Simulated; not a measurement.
# O4IPrTl2, r2SCAN: a self-consistent calculation at fixed positions

Program: an electronic-structure code (development build), plane waves with its own PAW datasets. The cell is a known structure type with other elements put in, at an estimated volume. It was generated, and needn't be a real material.

## Input

Lengths are in Å, energies in eV and positions fractional. Keys for the starting density, mixing and convergence are left out.

```yaml
crystal:
  lattice:
    - [3.89514805, 0.0, 0.0]
    - [0.0, 3.89514805, 0.0]
    - [0.0, 0.0, 9.44001811]
  atoms:
    - { symbol: O, position: [0.5, 0.0, 0.85] }
    - { symbol: O, position: [0.0, 0.5, 0.85] }
    - { symbol: O, position: [0.5, 0.0, 0.15] }
    - { symbol: O, position: [0.0, 0.5, 0.15] }
    - { symbol: I, position: [0.0, 0.0, 0.5] }
    - { symbol: Pr, position: [0.0, 0.0, 0.0] }
    - { symbol: Tl, position: [0.5, 0.5, 0.7365] }
    - { symbol: Tl, position: [0.5, 0.5, 0.2635] }
kpoints:
  mp_grid: { grid: [5, 5, 2], shift: [0.0, 0.0, 0.0] }
magnetization:
  spin_polarized: false
scf:
  occupations: { method: fermi_dirac, width: 0.0203 }
  lower_state_search: standard
hamiltonian:
  pseudopotentials: { kind: paw }
  xc: r2scan
basis:
  ecutwfc: 500
```

## Result

- Free energy: -39668.8492 eV per cell, -4958.6061 eV per atom (its zero depends on the PAW datasets)
- Energy extrapolated to zero smearing: -39668.8410 eV per cell
- Valence electrons: 80
- k-points at the start of the run: 12
- Spin: not polarised

Electrons near each atom are the smooth valence density's integral over a sphere (radii in Å: O 0.95, I 1.40, Pr 1.40, Tl 1.40). The spheres may overlap, only waves up to 11 Å⁻¹ are summed, and the values aren't ionic charges.

| Atom | Electrons |
|---|---|
| O 1 | 5.67 |
| O 2 | 5.67 |
| O 3 | 5.67 |
| O 4 | 5.67 |
| I 5 | 15.05 |
| Pr 6 | 10.35 |
| Tl 7 | 11.27 |
| Tl 8 | 11.27 |

Long-wave Fourier components of the smooth valence density, as its integral over the cell times exp(-iG·r), in electrons:

| h k l | d, Å | Re | Im |
|---|---|---|---|
| 0 0 1 | 9.440 | 7.42 | 0.00 |
| 0 0 2 | 4.720 | -3.60 | 0.00 |
| 0 1 0 | 3.895 | 2.51 | 0.00 |
| 1 0 0 | 3.895 | 2.51 | 0.00 |
| 0 1 1 | 3.601 | -3.23 | 0.00 |
| 0 1 -1 | 3.601 | -3.23 | 0.00 |
| 1 0 1 | 3.601 | -3.23 | 0.00 |
| 1 0 -1 | 3.601 | -3.23 | 0.00 |
| 0 0 3 | 3.147 | -18.6 | 0.00 |
| 0 1 2 | 3.004 | 29.3 | 0.00 |
| 0 1 -2 | 3.004 | 29.3 | 0.00 |
| 1 0 2 | 3.004 | 29.3 | 0.00 |
| 1 0 -2 | 3.004 | 29.3 | 0.00 |
| 1 1 0 | 2.754 | 9.64 | 0.00 |

This state isn't known to be the ground state.
